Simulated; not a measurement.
# In2S4Tl2, PBE with spin-orbit coupling: a self-consistent calculation at fixed positions

Program: an electronic-structure code (development build), plane waves with its own PAW datasets. The cell is a known structure type with other elements put in, then strained and with its atoms displaced. It was generated, and needn't be a real material.

## Input

Lengths are in Å, energies in eV and positions fractional. Keys for the starting density, mixing and convergence are left out.

```yaml
crystal:
  lattice:
    - [-3.991322, 4.064513, 3.466816]
    - [4.02259, -4.038598, 3.473133]
    - [3.857598, 3.904873, -3.436232]
  atoms:
    - { symbol: In, position: [0.729673, 0.225483, 0.472387] }
    - { symbol: In, position: [0.24941, 0.755779, 0.49168] }
    - { symbol: S, position: [0.688119, 0.180038, 0.843676] }
    - { symbol: S, position: [0.180692, 0.342038, 0.501924] }
    - { symbol: S, position: [0.330139, 0.837613, 0.166657] }
    - { symbol: S, position: [0.81813, 0.656855, 0.493148] }
    - { symbol: Tl, position: [0.255295, 0.251544, 0.006025] }
    - { symbol: Tl, position: [0.736086, 0.750013, 0.990078] }
kpoints:
  mp_grid: { grid: [4, 4, 3], shift: [0.0, 0.5, 0.5] }
magnetization:
  noncollinear: true
  spin_orbit: true
scf:
  occupations: { method: fermi_dirac }
hamiltonian:
  pseudopotentials: { kind: paw_fr }
  xc: pbe
basis:
  ecutwfc: 420
```

## Result

- Free energy: -37771.2618 eV per cell, -4721.4077 eV per atom (its zero depends on the PAW datasets)
- Energy extrapolated to zero smearing: -37771.2615 eV per cell
- Valence electrons: 76
- k-points at the start of the run: 24
- Spin: spinor wavefunctions, with every site's spin moment under 0.01 μB

Electrons near each atom are the smooth valence density's integral over a sphere (radii in Å: In 1.40, S 1.32, Tl 1.40). The spheres may overlap, only waves up to 11 Å⁻¹ are summed, and the values aren't ionic charges.

| Atom | Electrons |
|---|---|
| In 1 | 11.43 |
| In 2 | 11.39 |
| S 3 | 5.19 |
| S 4 | 5.18 |
| S 5 | 5.32 |
| S 6 | 5.18 |
| Tl 7 | 11.13 |
| Tl 8 | 11.13 |

Long-wave Fourier components of the smooth valence density, as the integral over the cell of the density times exp(-iG·r), in electrons:

| h k l | d, Å | Re | Im |
|---|---|---|---|
| 1 -1 0 | 5.698 | -4.94 | 0.55 |
| 0 0 1 | 5.509 | -4.77 | -2.41 |
| 1 0 0 | 5.253 | -2.63 | 0.16 |
| 0 1 0 | 5.231 | 1.16 | -0.17 |
| 0 1 -1 | 5.212 | 0.48 | 0.05 |
| 1 0 -1 | 5.183 | 0.70 | -0.07 |
| 1 -1 1 | 3.983 | 27.2 | 3.00 |
| 1 -1 -1 | 3.938 | 28.1 | -1.60 |
| 1 1 -1 | 3.470 | -19.2 | -0.94 |
| 2 -1 0 | 3.202 | 6.92 | -0.16 |
| 1 -2 1 | 3.195 | 11.1 | 0.29 |
| 1 -2 0 | 3.187 | -10.1 | 0.01 |
| 2 -1 -1 | 3.174 | -9.61 | 0.12 |
| 1 0 1 | 3.144 | -7.65 | 0.77 |

This state isn't known to be the ground state.
